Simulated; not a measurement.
# K4O6Te2, r2SCAN with spin-orbit coupling: a self-consistent calculation at fixed positions

Program: an electronic-structure code (development build), plane waves with its own PAW datasets. The cell matches entry 2107217 of the Crystallography Open Database, at 1.003 times its volume per atom.

## Input

Lengths are in Å, energies in eV and positions fractional. Keys for the starting density, mixing and convergence are left out.

```yaml
crystal:
  lattice:
    - [3.143014, 5.443856, 0.0]
    - [-3.143014, 5.443856, 0.0]
    - [0.0, 0.0, 7.076912]
  atoms:
    - { symbol: K, position: [0.0, 0.0, 0.0] }
    - { symbol: O, position: [0.269, 0.1126, 0.2595] }
    - { symbol: O, position: [0.6184, 0.269, 0.2595] }
    - { symbol: O, position: [0.1126, 0.6184, 0.2595] }
    - { symbol: O, position: [0.731, 0.8874, 0.7405] }
    - { symbol: O, position: [0.3816, 0.731, 0.7405] }
    - { symbol: O, position: [0.8874, 0.3816, 0.7405] }
    - { symbol: K, position: [0.3333, 0.3334, 0.6246] }
    - { symbol: K, position: [0.6667, 0.6666, 0.3754] }
    - { symbol: Te, position: [0.3333, 0.3334, 0.14428] }
    - { symbol: Te, position: [0.6667, 0.6666, 0.85572] }
    - { symbol: K, position: [0.0, 0.0, 0.5] }
kpoints:
  mp_grid: { grid: [4, 4, 3], shift: [0.0, 0.0, 0.0] }
magnetization:
  noncollinear: true
  spin_orbit: true
scf:
  occupations: { method: methfessel_paxton, width: 0.0349 }
hamiltonian:
  pseudopotentials: { kind: paw_fr }
  xc: r2scan
total_charge: -2
basis:
  ecutwfc: 500
```

## Result

- Free energy: -23532.5080 eV per cell, -1961.0423 eV per atom (its zero depends on the PAW datasets)
- Energy extrapolated to zero smearing: -23532.5080 eV per cell
- Valence electrons: 106
- k-points at the start of the run: 26
- Spin: spinor wavefunctions, with every site's spin moment under 0.01 μB

Electrons near each atom are the smooth valence density's integral over a sphere (radii in Å: K 1.40, O 0.95, Te 1.40). The spheres may overlap, only waves up to 11 Å⁻¹ are summed, and the values aren't ionic charges.

| Atom | Electrons |
|---|---|
| K 1 | 7.89 |
| O 2 | 5.81 |
| O 3 | 5.80 |
| O 4 | 5.81 |
| O 5 | 5.81 |
| O 6 | 5.80 |
| O 7 | 5.81 |
| K 8 | 7.87 |
| K 9 | 7.87 |
| Te 10 | 15.30 |
| Te 11 | 15.30 |
| K 12 | 7.91 |

Long-wave Fourier components of the smooth valence density, as its integral over the cell times exp(-iG·r), in electrons:

| h k l | d, Å | Re | Im |
|---|---|---|---|
| 0 0 1 | 7.077 | 4.55 | 0.00 |
| 0 1 0 | 5.444 | -6.94 | 0.00 |
| 1 0 0 | 5.444 | -6.92 | 0.00 |
| 1 1 0 | 5.444 | -6.92 | 0.00 |
| 0 1 1 | 4.315 | -21.2 | 0.00 |
| 0 1 -1 | 4.315 | 15.7 | 0.00 |
| 1 0 1 | 4.315 | -21.2 | 0.00 |
| 1 0 -1 | 4.315 | 15.7 | 0.00 |
| 1 1 1 | 4.315 | 15.7 | 0.00 |
| 1 1 -1 | 4.315 | -21.2 | 0.00 |
| 0 0 2 | 3.538 | -22.7 | 0.00 |
| 1 -1 0 | 3.143 | 30.4 | 0.00 |
| 1 2 0 | 3.143 | 30.4 | 0.00 |
| 2 1 0 | 3.143 | 30.4 | 0.00 |

A later search on this cell and these settings reached a state 11 meV per atom lower, so the state above isn't the ground state.
